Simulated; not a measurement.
# CaZn2, PBE: a self-consistent calculation at fixed positions

Program: an electronic-structure code (development build), plane waves with its own PAW datasets. The cell is a known structure type with other elements put in, then strained and with its atoms displaced. It was generated, and needn't be a real material.

## Input

Lengths are in Å, energies in eV and positions fractional. Keys for the starting density, mixing and convergence are left out.

```yaml
crystal:
  lattice:
    - [4.008762, -0.016703, -0.102238]
    - [-2.018846, 3.367881, -0.059021]
    - [-0.101508, -0.12627, 4.008381]
  atoms:
    - { symbol: Ca, position: [0.006436, 0.014908, 0.976814] }
    - { symbol: Zn, position: [0.335263, 0.624227, 0.491487] }
    - { symbol: Zn, position: [0.673609, 0.342141, 0.516225] }
kpoints:
  mp_grid: { grid: [5, 5, 5], shift: [0.0, 0.0, 0.5] }
magnetization:
  spin_polarized: false
scf:
  occupations: { method: fermi_dirac }
  lower_state_search: "off"
hamiltonian:
  pseudopotentials: { kind: paw }
  xc: pbe
basis:
  ecutwfc: 420
```

## Result

- Free energy: -8454.6557 eV per cell, -2818.2186 eV per atom (its zero depends on the PAW datasets)
- Energy extrapolated to zero smearing: -8454.6254 eV per cell
- Valence electrons: 34
- k-points at the start of the run: 63
- Spin: not polarised

Electrons near each atom are the smooth valence density's integral over a sphere (radii in Å: Ca 1.40, Zn 1.40). The spheres may overlap, only waves up to 11 Å⁻¹ are summed, and the values aren't ionic charges.

| Atom | Electrons |
|---|---|
| Ca 1 | 8.59 |
| Zn 2 | 11.70 |
| Zn 3 | 11.70 |

Long-wave Fourier components of the smooth valence density, as its integral over the cell times exp(-iG·r), in electrons:

| h k l | d, Å | Re | Im |
|---|---|---|---|
| 0 0 1 | 3.998 | -12.5 | 1.49 |
| 1 -1 0 | 3.455 | -0.34 | 1.23 |
| 1 0 0 | 3.422 | -2.54 | 0.00 |
| 0 1 0 | 3.354 | -5.14 | -1.78 |
| 1 0 -1 | 2.704 | 13.7 | -0.97 |
| 0 1 -1 | 2.655 | 13.7 | -0.02 |
| 1 -1 -1 | 2.628 | 9.48 | -0.96 |
| 1 -1 1 | 2.600 | 11.5 | -0.11 |
| 1 0 1 | 2.507 | 11.0 | 0.17 |
| 0 1 1 | 2.492 | 15.0 | 1.09 |
| 2 -1 0 | 2.002 | 15.9 | -1.96 |
| 0 0 2 | 1.999 | 16.0 | 0.41 |
| 1 -2 0 | 1.962 | 14.9 | -2.29 |
| 1 1 0 | 1.943 | 15.5 | 0.48 |

This state isn't known to be the ground state.
